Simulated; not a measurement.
# YbCd6GeTe, PBE +U: a self-consistent calculation at fixed positions

Program: an electronic-structure code (development build), plane waves with its own PAW datasets. The cell is a known structure type with other elements put in, at an estimated volume. It was generated, and needn't be a real material.

## Input

Lengths are in Å, energies in eV and positions fractional. Keys for the starting density, mixing and convergence are left out.

```yaml
crystal:
  lattice:
    - [3.02060314, 5.2318384, 0.0]
    - [-3.02060314, 5.2318384, 0.0]
    - [0.0, 0.0, 6.44463257]
  atoms:
    - { symbol: Yb, position: [0.0, 0.0, 0.0] }
    - { symbol: Cd, position: [0.38, 0.625, 0.3111] }
    - { symbol: Cd, position: [0.995, 0.38, 0.3111] }
    - { symbol: Cd, position: [0.625, 0.995, 0.3111] }
    - { symbol: Cd, position: [0.995, 0.625, 0.6889] }
    - { symbol: Cd, position: [0.625, 0.38, 0.6889] }
    - { symbol: Cd, position: [0.38, 0.995, 0.6889] }
    - { symbol: Ge, position: [0.6667, 0.6666, 0.5] }
    - { symbol: Te, position: [0.3333, 0.3334, 0.5] }
kpoints:
  mp_grid: { grid: [4, 4, 3], shift: [0.0, 0.0, 0.0] }
magnetization:
  spin_polarized: true
scf:
  occupations: { method: fermi_dirac }
hamiltonian:
  pseudopotentials: { kind: paw }
  xc: pbe
  hubbard:
    projectors: all-electron-ortho-atomic
    sites: [{ species: Yb, l: f, u_eff: 6.43 }]
basis:
  ecutwfc: 420
```

## Result

- Free energy: -74575.5593 eV per cell, -8286.1733 eV per atom (its zero depends on the PAW datasets)
- Energy extrapolated to zero smearing: -74575.4959 eV per cell
- Valence electrons: 174
- k-points at the start of the run: 17
- Spin: collinear, with every site's spin moment under 0.01 μB

Electrons near each atom are the smooth valence density's integral over a sphere (radii in Å: Yb 1.40, Cd 1.40, Ge 1.40, Te 1.40). The spheres may overlap, only waves up to 11 Å⁻¹ are summed, and the values aren't ionic charges.

| Atom | Electrons |
|---|---|
| Yb 1 | 22.15 |
| Cd 2 | 19.34 |
| Cd 3 | 19.34 |
| Cd 4 | 19.34 |
| Cd 5 | 19.34 |
| Cd 6 | 19.34 |
| Cd 7 | 19.34 |
| Ge 8 | 14.67 |
| Te 9 | 15.68 |

Eigenvalues of the Hubbard occupation matrices (spin up; spin down):

- Yb 1 4f: 0.99 0.99 0.99 1.00 1.00 1.00 1.00; 0.99 0.99 0.99 1.00 1.00 1.00 1.00

Long-wave Fourier components of the smooth valence density, as its integral over the cell times exp(-iG·r), in electrons:

| h k l | d, Å | Re | Im |
|---|---|---|---|
| 0 0 1 | 6.445 | -45.5 | 0.00 |
| 1 1 0 | 5.232 | -6.95 | -1.12 |
| 1 0 0 | 5.232 | -6.95 | 1.12 |
| 0 1 0 | 5.232 | -6.97 | 1.12 |
| 1 0 1 | 4.062 | 35.6 | -0.34 |
| 1 0 -1 | 4.062 | 35.6 | -0.34 |
| 1 1 1 | 4.062 | 35.6 | 0.34 |
| 1 1 -1 | 4.062 | 35.6 | 0.34 |
| 0 1 1 | 4.062 | 35.6 | -0.34 |
| 0 1 -1 | 4.062 | 35.6 | -0.34 |
| 0 0 2 | 3.222 | -23.3 | 0.00 |
| 2 1 0 | 3.021 | -1.96 | 0.00 |
| 1 2 0 | 3.021 | -1.96 | 0.00 |
| 1 -1 0 | 3.021 | -1.96 | 0.00 |

This state isn't known to be the ground state.
